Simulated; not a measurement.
# Lu4Si8Ru8, r2SCAN: a self-consistent calculation at fixed positions

Program: an electronic-structure code (development build), plane waves with its own PAW datasets. The cell is disordered. It was generated, and needn't be a real material.

## Input

Lengths are in Å, energies in eV and positions fractional. Keys for the starting density, mixing and convergence are left out.

```yaml
crystal:
  lattice:
    - [6.617745, -0.249178, -0.70986]
    - [-0.117378, 7.93431, -1.153247]
    - [-0.497073, -0.657131, 6.794547]
  atoms:
    - { symbol: Lu, position: [0.429852, 0.709976, 0.151645] }
    - { symbol: Lu, position: [0.2642, 0.588663, 0.496657] }
    - { symbol: Lu, position: [0.984882, 0.71827, 0.916709] }
    - { symbol: Lu, position: [0.885182, 0.782029, 0.379631] }
    - { symbol: Si, position: [0.713814, 0.919931, 0.080531] }
    - { symbol: Si, position: [0.626717, 0.806768, 0.642804] }
    - { symbol: Si, position: [0.230689, 0.246161, 0.432072] }
    - { symbol: Si, position: [0.95643, 0.131806, 0.122633] }
    - { symbol: Si, position: [0.748568, 0.098112, 0.465103] }
    - { symbol: Si, position: [0.022246, 0.409942, 0.658864] }
    - { symbol: Si, position: [0.646262, 0.097526, 0.883094] }
    - { symbol: Si, position: [0.521095, 0.228266, 0.642653] }
    - { symbol: Ru, position: [0.473543, 0.346519, 0.032048] }
    - { symbol: Ru, position: [0.003423, 0.032751, 0.769129] }
    - { symbol: Ru, position: [0.831246, 0.371846, 0.915635] }
    - { symbol: Ru, position: [0.290716, 0.957282, 0.472034] }
    - { symbol: Ru, position: [0.867776, 0.409317, 0.309061] }
    - { symbol: Ru, position: [0.443567, 0.089013, 0.206414] }
    - { symbol: Ru, position: [0.670469, 0.500452, 0.610729] }
    - { symbol: Ru, position: [0.353452, 0.889635, 0.833358] }
kpoints:
  mp_grid: { grid: [3, 3, 3], shift: [0.0, 0.0, 0.5] }
magnetization:
  spin_polarized: false
scf:
  occupations: { method: fermi_dirac }
  lower_state_search: "off"
hamiltonian:
  pseudopotentials: { kind: paw }
  xc: r2scan
basis:
  ecutwfc: 500
```

## Result

- Free energy: -111207.5428 eV per cell, -5560.3771 eV per atom (its zero depends on the PAW datasets)
- Energy extrapolated to zero smearing: -111207.2639 eV per cell
- Valence electrons: 260
- k-points at the start of the run: 14
- Spin: not polarised

Electrons near each atom are the smooth valence density's integral over a sphere (radii in Å: Lu 1.40, Si 1.40, Ru 1.40). The spheres may overlap, only waves up to 11 Å⁻¹ are summed, and the values aren't ionic charges.

| Atom | Electrons |
|---|---|
| Lu 1 | 23.03 |
| Lu 2 | 23.12 |
| Lu 3 | 23.04 |
| Lu 4 | 23.14 |
| Si 5 | 4.15 |
| Si 6 | 3.66 |
| Si 7 | 3.82 |
| Si 8 | 3.77 |
| Si 9 | 3.56 |
| Si 10 | 3.73 |
| Si 11 | 4.30 |
| Si 12 | 4.12 |
| Ru 13 | 15.04 |
| Ru 14 | 15.12 |
| Ru 15 | 15.34 |
| Ru 16 | 15.27 |
| Ru 17 | 15.25 |
| Ru 18 | 15.36 |
| Ru 19 | 15.34 |
| Ru 20 | 15.40 |

Long-wave Fourier components of the smooth valence density, as its integral over the cell times exp(-iG·r), in electrons:

| h k l | d, Å | Re | Im |
|---|---|---|---|
| 0 1 0 | 7.765 | -9.38 | 42.5 |
| 1 0 0 | 6.537 | 0.02 | -3.96 |
| 0 0 1 | 6.531 | -1.74 | -8.78 |
| 0 1 -1 | 5.746 | 1.45 | -16.2 |
| 1 -1 0 | 5.213 | -24.8 | -35.5 |
| 1 0 -1 | 5.128 | -6.84 | -12.0 |
| 1 1 0 | 4.812 | 18.4 | -7.16 |
| 1 1 -1 | 4.562 | -2.69 | -21.9 |
| 0 1 1 | 4.482 | 13.2 | -6.01 |
| 1 0 1 | 4.238 | -11.2 | 33.7 |
| 1 -1 1 | 4.106 | 2.55 | -4.75 |
| 1 -1 -1 | 4.044 | -21.4 | -13.3 |
| 0 2 0 | 3.882 | -6.41 | 7.48 |
| 0 2 -1 | 3.771 | -29.5 | -12.4 |

This state isn't known to be the ground state.
